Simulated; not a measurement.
# Sr3NAs, a composed functional: a self-consistent calculation at fixed positions

Program: an electronic-structure code (development build), plane waves with its own PAW datasets. The cell is a known structure type with other elements put in, at an estimated volume. It was generated, and needn't be a real material.

## Input

Lengths are in Å, energies in eV and positions fractional. Keys for the starting density, mixing and convergence are left out.

```yaml
crystal:
  lattice:
    - [5.06134, 0.0, 0.0]
    - [0.0, 5.06134, 0.0]
    - [0.0, 0.0, 5.06134]
  atoms:
    - { symbol: Sr, position: [0.0, 0.5, 0.5] }
    - { symbol: Sr, position: [0.5, 0.0, 0.5] }
    - { symbol: Sr, position: [0.5, 0.5, 0.0] }
    - { symbol: "N", position: [0.5, 0.5, 0.5] }
    - { symbol: As, position: [0.0, 0.0, 0.0] }
kpoints:
  mp_grid: { grid: [4, 4, 4], shift: [0.5, 0.5, 0.5] }
magnetization:
  spin_polarized: false
scf:
  occupations: { method: fermi_dirac, width: 0.0156 }
  lower_state_search: "off"
hamiltonian:
  pseudopotentials: { kind: paw }
  xc:
    exchange: { pbe: { weight: 1.0, kappa: 0.519, mu: 0.1923 } }
    correlation: pbe
basis:
  ecutwfc: 420
```

## Result

- Free energy: -15791.2574 eV per cell, -3158.2515 eV per atom (its zero depends on the PAW datasets)
- Energy extrapolated to zero smearing: -15791.2574 eV per cell
- Valence electrons: 50
- k-points at the start of the run: 4
- Spin: not polarised

Electrons near each atom are the smooth valence density's integral over a sphere (radii in Å: Sr 1.40, N 1.02, As 1.40). The spheres may overlap, only waves up to 11 Å⁻¹ are summed, and the values aren't ionic charges.

| Atom | Electrons |
|---|---|
| Sr 1 | 8.12 |
| Sr 2 | 8.12 |
| Sr 3 | 8.12 |
| N 4 | 4.76 |
| As 5 | 13.91 |

Long-wave Fourier components of the smooth valence density, as its integral over the cell times exp(-iG·r), in electrons:

| h k l | d, Å | Re | Im |
|---|---|---|---|
| 0 0 1 | 5.061 | 1.05 | 0.00 |
| 0 1 0 | 5.061 | 1.05 | 0.00 |
| 1 0 0 | 5.061 | 1.05 | 0.00 |
| 0 1 1 | 3.579 | 9.82 | 0.00 |
| 0 1 -1 | 3.579 | 9.82 | 0.00 |
| 1 0 1 | 3.579 | 9.82 | 0.00 |
| 1 0 -1 | 3.579 | 9.82 | 0.00 |
| 1 1 0 | 3.579 | 9.82 | 0.00 |
| 1 -1 0 | 3.579 | 9.82 | 0.00 |
| 1 1 1 | 2.922 | 19.9 | 0.00 |
| 1 1 -1 | 2.922 | 19.9 | 0.00 |
| 1 -1 1 | 2.922 | 19.9 | 0.00 |
| 1 -1 -1 | 2.922 | 19.9 | 0.00 |
| 0 0 2 | 2.531 | 22.8 | 0.00 |

This state isn't known to be the ground state.
